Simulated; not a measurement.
# F2, PBE: a self-consistent calculation at fixed positions

Program: an electronic-structure code (development build), plane waves with its own PAW datasets. The system is an isolated atom, molecule or cluster in a periodic box.

## Input

Lengths are in Å, energies in eV and positions fractional. Keys for the starting density, mixing and convergence are left out.

```yaml
crystal:
  lattice:
    - [6.391736, 0.0, 0.0]
    - [0.0, 9.257968, 0.0]
    - [0.0, 0.0, 10.697961]
  atoms:
    - { symbol: F, position: [0.589633, 0.613694, 0.286828] }
    - { symbol: F, position: [0.503505, 0.542086, 0.177891] }
kpoints:
  mp_grid: { grid: [1, 1, 1], shift: [0.0, 0.0, 0.0] }
magnetization:
  spin_polarized: false
scf:
  occupations: { method: fermi_dirac }
  lower_state_search: "off"
hamiltonian:
  pseudopotentials: { kind: paw }
  xc: pbe
basis:
  ecutwfc: 420
```

## Result

- Free energy: -1611.1664 eV per cell, -805.5832 eV per atom (its zero depends on the PAW datasets)
- Energy extrapolated to zero smearing: -1611.1664 eV per cell
- Valence electrons: 14
- k-points at the start of the run: 1
- Spin: not polarised

Electrons near each atom are the smooth valence density's integral over a sphere (radii in Å: F 0.96). The spheres may overlap, only waves up to 11 Å⁻¹ are summed, and the values aren't ionic charges.

| Atom | Electrons |
|---|---|
| F 1 | 6.54 |
| F 2 | 6.54 |

Long-wave Fourier components of the smooth valence density, as its integral over the cell times exp(-iG·r), in electrons:

| h k l | d, Å | Re | Im |
|---|---|---|---|
| 0 0 1 | 10.698 | 1.42 | -12.8 |
| 0 1 0 | 9.258 | -11.7 | 6.21 |
| 0 1 1 | 7.000 | 4.14 | 10.4 |
| 0 1 -1 | 7.000 | -7.41 | -10.8 |
| 1 0 0 | 6.392 | -12.1 | 3.64 |
| 1 0 1 | 5.487 | 1.89 | 10.3 |
| 1 0 -1 | 5.487 | -5.00 | -11.7 |
| 0 0 2 | 5.349 | -9.65 | -2.17 |
| 1 1 0 | 5.260 | 7.93 | -7.87 |
| 1 -1 0 | 5.260 | 12.4 | 2.47 |
| 1 1 1 | 4.720 | -5.18 | -6.52 |
| 1 1 -1 | 4.720 | 9.51 | 7.66 |
| 1 -1 1 | 4.720 | 3.47 | -10.9 |
| 1 -1 -1 | 4.720 | -1.02 | 11.8 |

This state isn't known to be the ground state.
